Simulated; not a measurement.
# Ca2In2C2F6, a composed functional: a self-consistent calculation at fixed positions

Program: an electronic-structure code (development build), plane waves with its own PAW datasets. The cell is a known structure type with other elements put in, at an estimated volume. It was generated, and needn't be a real material.

## Input

Lengths are in Å, energies in eV and positions fractional. Keys for the starting density, mixing and convergence are left out.

```yaml
crystal:
  lattice:
    - [5.260347, 0.0, 0.0]
    - [-2.630174, 4.555596, 0.0]
    - [0.0, 0.0, 12.722793]
  atoms:
    - { symbol: Ca, position: [0.3333, 0.6667, 0.305] }
    - { symbol: Ca, position: [0.6666, 0.3333, 0.805] }
    - { symbol: In, position: [0.3333, 0.6667, 0.0] }
    - { symbol: In, position: [0.6666, 0.3333, 0.5] }
    - { symbol: C, position: [0.0, 0.0, 0.422] }
    - { symbol: C, position: [0.0, 0.0, 0.922] }
    - { symbol: F, position: [0.137, 0.863, 0.425] }
    - { symbol: F, position: [0.274, 0.137, 0.925] }
    - { symbol: F, position: [0.137, 0.274, 0.425] }
    - { symbol: F, position: [0.863, 0.137, 0.925] }
    - { symbol: F, position: [0.726, 0.863, 0.425] }
    - { symbol: F, position: [0.863, 0.726, 0.925] }
kpoints:
  mp_grid: { grid: [4, 4, 2], shift: [0.0, 0.0, 0.0] }
magnetization:
  spin_polarized: false
scf:
  occupations: { method: methfessel_paxton, width: 0.0392 }
  lower_state_search: "off"
hamiltonian:
  pseudopotentials: { kind: paw }
  xc: { exchange: r2scan, correlation: pbesol }
basis:
  ecutwfc: 500
```

## Result

- Free energy: -20245.0843 eV per cell, -1687.0904 eV per atom (its zero depends on the PAW datasets)
- Energy extrapolated to zero smearing: -20245.0849 eV per cell
- Valence electrons: 96
- k-points at the start of the run: 14
- Spin: not polarised

Electrons near each atom are the smooth valence density's integral over a sphere (radii in Å: Ca 1.40, In 1.40, C 1.06, F 0.96). The spheres may overlap, only waves up to 11 Å⁻¹ are summed, and the values aren't ionic charges.

| Atom | Electrons |
|---|---|
| Ca 1 | 8.30 |
| Ca 2 | 8.30 |
| In 3 | 11.34 |
| In 4 | 11.34 |
| C 5 | 6.79 |
| C 6 | 6.79 |
| F 7 | 7.05 |
| F 8 | 7.05 |
| F 9 | 7.05 |
| F 10 | 7.04 |
| F 11 | 7.04 |
| F 12 | 7.05 |

Long-wave Fourier components of the smooth valence density, as its integral over the cell times exp(-iG·r), in electrons:

| h k l | d, Å | Re | Im |
|---|---|---|---|
| 0 0 2 | 6.361 | 36.2 | 47.8 |
| 0 1 0 | 4.556 | 2.92 | 0.00 |
| 1 -1 0 | 4.556 | 2.91 | -0.01 |
| 1 0 0 | 4.556 | 2.91 | -0.01 |
| 0 1 1 | 4.289 | 14.1 | 7.13 |
| 0 1 -1 | 4.289 | -14.1 | 7.13 |
| 1 -1 1 | 4.289 | 14.1 | 7.13 |
| 1 -1 -1 | 4.289 | -14.1 | 7.13 |
| 1 0 1 | 4.289 | -14.1 | -7.13 |
| 1 0 -1 | 4.289 | 14.1 | -7.13 |
| 0 1 2 | 3.704 | 6.76 | 11.1 |
| 0 1 -2 | 3.704 | 6.76 | -11.1 |
| 1 -1 2 | 3.704 | 6.76 | 11.1 |
| 1 -1 -2 | 3.704 | 6.75 | -11.1 |

This state isn't known to be the ground state.
